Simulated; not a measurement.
# LuFe2O4, r2SCAN +U: a self-consistent calculation at fixed positions

Program: an electronic-structure code (development build), plane waves with its own PAW datasets. The cell is strained, with displaced atoms. It was generated, and needn't be a real material.

## Input

Lengths are in Å, energies in eV and positions fractional. Keys for the starting density, mixing and convergence are left out.

```yaml
crystal:
  lattice:
    - [3.441376, 0.066842, 0.03519]
    - [-1.662801, 3.054361, 0.00335]
    - [0.047596, -1.999284, 8.663905]
  atoms:
    - { symbol: Lu, position: [0.032771, 0.007702, 0.993138] }
    - { symbol: Fe, position: [0.267454, 0.425303, 0.643311], spin: 4.0 }
    - { symbol: Fe, position: [0.845802, 0.56157, 0.340444], spin: -4.0 }
    - { symbol: O, position: [0.098713, 0.247536, 0.389426] }
    - { symbol: O, position: [0.854583, 0.761352, 0.643346] }
    - { symbol: O, position: [0.28255, 0.571211, 0.868298] }
    - { symbol: O, position: [0.722637, 0.416548, 0.118234] }
kpoints:
  mp_grid: { grid: [6, 6, 2], shift: [0.5, 0.5, 0.0] }
magnetization:
  spin_polarized: true
scf:
  occupations: { method: cold, width: 0.0207 }
hamiltonian:
  pseudopotentials: { kind: paw }
  xc: r2scan
  hubbard:
    projectors: all-electron-ortho-atomic
    sites: [{ species: Fe, l: d, u_eff: 5.05 }]
basis:
  ecutwfc: 500
```

## Result

- Free energy: -25991.6096 eV per cell, -3713.0871 eV per atom (its zero depends on the PAW datasets)
- Energy extrapolated to zero smearing: -25991.6096 eV per cell
- Valence electrons: 81
- k-points at the start of the run: 36
- Spin: collinear
- Total spin moment of the cell: about 1.0 μB

Electrons near each atom are the smooth valence density's integral over a sphere (radii in Å: Lu 1.40, Fe 1.40, O 0.95). The spheres may overlap, only waves up to 11 Å⁻¹ are summed, and the values aren't ionic charges. The spin moments are the program's own, from other spheres that don't overlap.

| Atom | Electrons | Spin moment, μB |
|---|---|---|
| Lu 1 | 22.95 | 0.00 |
| Fe 2 | 15.52 | 3.85 |
| Fe 3 | 15.79 | -3.17 |
| O 4 | 5.76 | -0.01 |
| O 5 | 5.75 | 0.25 |
| O 6 | 5.78 | 0.12 |
| O 7 | 5.77 | -0.01 |

Long-wave Fourier components of the smooth valence density, as the integral over the cell of the density times exp(-iG·r), in electrons:

| h k l | d, Å | Re | Im |
|---|---|---|---|
| 0 0 1 | 8.676 | 6.16 | 1.19 |
| 0 0 2 | 4.338 | 11.5 | 1.21 |
| 0 1 -1 | 3.060 | 25.2 | -1.40 |
| 1 0 0 | 3.042 | 27.1 | -4.23 |
| 0 1 0 | 3.011 | -11.0 | -1.90 |
| 1 0 -1 | 2.957 | -10.0 | 4.30 |
| 1 -1 0 | 2.934 | 24.2 | -3.16 |
| 0 0 3 | 2.892 | 37.4 | 2.47 |
| 1 -1 1 | 2.890 | -10.1 | 5.04 |
| 1 0 1 | 2.790 | 25.7 | -7.22 |
| 0 1 -2 | 2.774 | 26.6 | -4.68 |
| 1 -1 -1 | 2.681 | 24.9 | -12.1 |
| 0 1 1 | 2.670 | 19.8 | 1.84 |
| 1 0 -2 | 2.607 | 16.9 | -13.4 |

This state isn't known to be the ground state.
